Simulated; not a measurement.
# Be2O8Ag2N4, r2SCAN: a self-consistent calculation at fixed positions

Program: an electronic-structure code (development build), plane waves with its own PAW datasets. The cell is a known structure type with other elements put in, at an estimated volume. It was generated, and needn't be a real material.

## Input

Lengths are in Å, energies in eV and positions fractional. Keys for the starting density, mixing and convergence are left out.

```yaml
crystal:
  lattice:
    - [-3.791262, 5.136626, 0.0]
    - [3.791262, 0.0, 5.201786]
    - [3.791262, 5.136626, 0.0]
  atoms:
    - { symbol: Be, position: [0.504, 0.0, 0.504] }
    - { symbol: Be, position: [0.754, 0.5, 0.754] }
    - { symbol: O, position: [0.3354, 0.18, 0.0734] }
    - { symbol: O, position: [0.4054, 0.32, 0.5034] }
    - { symbol: O, position: [0.5034, 0.68, 0.4054] }
    - { symbol: O, position: [0.0734, 0.82, 0.3354] }
    - { symbol: Ag, position: [0.0, 0.0, 0.0] }
    - { symbol: Ag, position: [0.25, 0.5, 0.25] }
    - { symbol: O, position: [0.7851, 0.1862, 0.6869] }
    - { symbol: O, position: [0.8489, 0.3138, 0.1231] }
    - { symbol: O, position: [0.1231, 0.6862, 0.8489] }
    - { symbol: O, position: [0.6869, 0.8138, 0.7851] }
    - { symbol: "N", position: [0.2701, 0.0, 0.2701] }
    - { symbol: "N", position: [0.5201, 0.5, 0.5201] }
    - { symbol: "N", position: [0.79, 0.0, 0.79] }
    - { symbol: "N", position: [0.04, 0.5, 0.04] }
kpoints:
  mp_grid: { grid: [4, 4, 4], shift: [0.0, 0.0, 0.0] }
magnetization:
  spin_polarized: false
scf:
  occupations: { method: gaussian, width: 0.0117 }
  lower_state_search: "off"
hamiltonian:
  pseudopotentials: { kind: paw }
  xc: r2scan
basis:
  ecutwfc: 500
```

## Result

- Free energy: -21458.0114 eV per cell, -1341.1257 eV per atom (its zero depends on the PAW datasets)
- Energy extrapolated to zero smearing: -21458.0111 eV per cell
- Valence electrons: 110
- k-points at the start of the run: 18
- Spin: not polarised

Electrons near each atom are the smooth valence density's integral over a sphere (radii in Å: Be 1.31, O 0.95, Ag 1.40, N 1.02). The spheres may overlap, only waves up to 11 Å⁻¹ are summed, and the values aren't ionic charges.

| Atom | Electrons |
|---|---|
| Be 1 | 0.91 |
| Be 2 | 0.91 |
| O 3 | 6.13 |
| O 4 | 6.13 |
| O 5 | 6.13 |
| O 6 | 6.13 |
| Ag 7 | 18.02 |
| Ag 8 | 18.02 |
| O 9 | 6.18 |
| O 10 | 6.18 |
| O 11 | 6.18 |
| O 12 | 6.18 |
| N 13 | 6.51 |
| N 14 | 6.51 |
| N 15 | 6.81 |
| N 16 | 6.81 |

Long-wave Fourier components of the smooth valence density, as its integral over the cell times exp(-iG·r), in electrons:

| h k l | d, Å | Re | Im |
|---|---|---|---|
| 0 0 1 | 5.263 | 14.0 | -15.1 |
| 0 1 1 | 5.263 | 15.1 | 14.0 |
| 1 0 0 | 5.263 | 14.0 | -15.1 |
| 1 -1 0 | 5.263 | 15.1 | 14.0 |
| 1 -1 1 | 3.655 | 2.36 | -0.22 |
| 1 1 1 | 3.655 | 2.36 | -0.22 |
| 1 0 -1 | 3.064 | 51.5 | 0.00 |
| 1 -2 -1 | 3.064 | 51.5 | 0.00 |
| 0 1 2 | 3.050 | -13.1 | -6.09 |
| 2 -1 0 | 3.050 | -13.1 | -6.09 |
| 0 1 -1 | 3.015 | 16.9 | -17.5 |
| 0 2 1 | 3.015 | 17.5 | -16.9 |
| 1 1 0 | 3.015 | 16.9 | 17.5 |
| 1 -2 0 | 3.015 | 17.5 | -16.9 |

This state isn't known to be the ground state.
